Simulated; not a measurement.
# Ba2Er4Ni2O10, PBE: a self-consistent calculation at fixed positions

Program: an electronic-structure code (development build), plane waves with its own PAW datasets. The cell is a slab in vacuum. It was generated, and needn't be a real material.

## Input

Lengths are in Å, energies in eV and positions fractional. Keys for the starting density, mixing and convergence are left out.

```yaml
crystal:
  lattice:
    - [8.655734, 0.0, 0.0]
    - [0.433475, -6.77703, 0.0]
    - [0.0, 0.0, 12.381558]
  atoms:
    - { symbol: Ba, position: [0.250099, 0.237085, 0.152444] }
    - { symbol: Ba, position: [0.530825, 0.503094, 0.331467] }
    - { symbol: Er, position: [0.65961, 0.360675, 0.051588] }
    - { symbol: Er, position: [0.922239, 0.641044, 0.206081] }
    - { symbol: Er, position: [0.56644, 0.880916, 0.112254] }
    - { symbol: Er, position: [0.849636, 0.151647, 0.27677] }
    - { symbol: Ni, position: [0.266225, 0.772294, 0.172952] }
    - { symbol: Ni, position: [0.517453, 0.015446, 0.340961] }
    - { symbol: O, position: [0.324343, 0.919413, 0.026825] }
    - { symbol: O, position: [0.590092, 0.185162, 0.205622] }
    - { symbol: O, position: [0.451676, 0.547833, 0.096436] }
    - { symbol: O, position: [0.760904, 0.821177, 0.267379] }
    - { symbol: O, position: [0.899443, 0.325681, 0.13428] }
    - { symbol: O, position: [0.173525, 0.581617, 0.294852] }
    - { symbol: O, position: [0.757846, 0.670448, 0.049061] }
    - { symbol: O, position: [0.047063, 0.959602, 0.214661] }
    - { symbol: O, position: [0.081316, 0.639185, 0.071829] }
    - { symbol: O, position: [0.372471, 0.860702, 0.255587] }
kpoints:
  mp_grid: { grid: [2, 3, 1], shift: [0.0, 0.0, 0.0] }
magnetization:
  spin_polarized: false
scf:
  occupations: { method: fermi_dirac }
  lower_state_search: "off"
hamiltonian:
  pseudopotentials: { kind: paw }
  xc: pbe
basis:
  ecutwfc: 420
```

## Result

- Free energy: -77599.2716 eV per cell, -4311.0706 eV per atom (its zero depends on the PAW datasets)
- Energy extrapolated to zero smearing: -77598.0070 eV per cell
- Valence electrons: 204
- k-points at the start of the run: 4
- Spin: not polarised

Electrons near each atom are the smooth valence density's integral over a sphere (radii in Å: Ba 1.40, Er 1.40, Ni 1.38, O 0.95). The spheres may overlap, only waves up to 11 Å⁻¹ are summed, and the values aren't ionic charges.

| Atom | Electrons |
|---|---|
| Ba 1 | 7.36 |
| Ba 2 | 7.34 |
| Er 3 | 20.07 |
| Er 4 | 20.32 |
| Er 5 | 20.03 |
| Er 6 | 20.12 |
| Ni 7 | 18.67 |
| Ni 8 | 17.30 |
| O 9 | 5.45 |
| O 10 | 5.62 |
| O 11 | 5.53 |
| O 12 | 5.65 |
| O 13 | 5.60 |
| O 14 | 5.44 |
| O 15 | 5.54 |
| O 16 | 5.52 |
| O 17 | 5.40 |
| O 18 | 5.89 |

Long-wave Fourier components of the smooth valence density, as its integral over the cell times exp(-iG·r), in electrons:

| h k l | d, Å | Re | Im |
|---|---|---|---|
| 0 0 1 | 12.382 | 64.5 | -150 |
| 1 0 0 | 8.638 | -24.9 | 26.7 |
| 1 0 1 | 7.084 | 7.48 | 15.3 |
| 1 0 -1 | 7.084 | -25.3 | 0.54 |
| 0 1 0 | 6.777 | 12.4 | 23.0 |
| 0 0 2 | 6.191 | -50.2 | -55.4 |
| 0 1 1 | 5.945 | 4.70 | -2.85 |
| 0 1 -1 | 5.945 | -34.1 | 30.8 |
| 1 1 0 | 5.505 | 4.77 | -3.67 |
| 1 -1 0 | 5.174 | -51.8 | -6.32 |
| 1 0 2 | 5.032 | -26.0 | -1.58 |
| 1 0 -2 | 5.032 | -23.2 | 2.69 |
| 1 1 1 | 5.030 | 11.3 | -16.4 |
| 1 1 -1 | 5.030 | 2.63 | -13.9 |

This state isn't known to be the ground state.
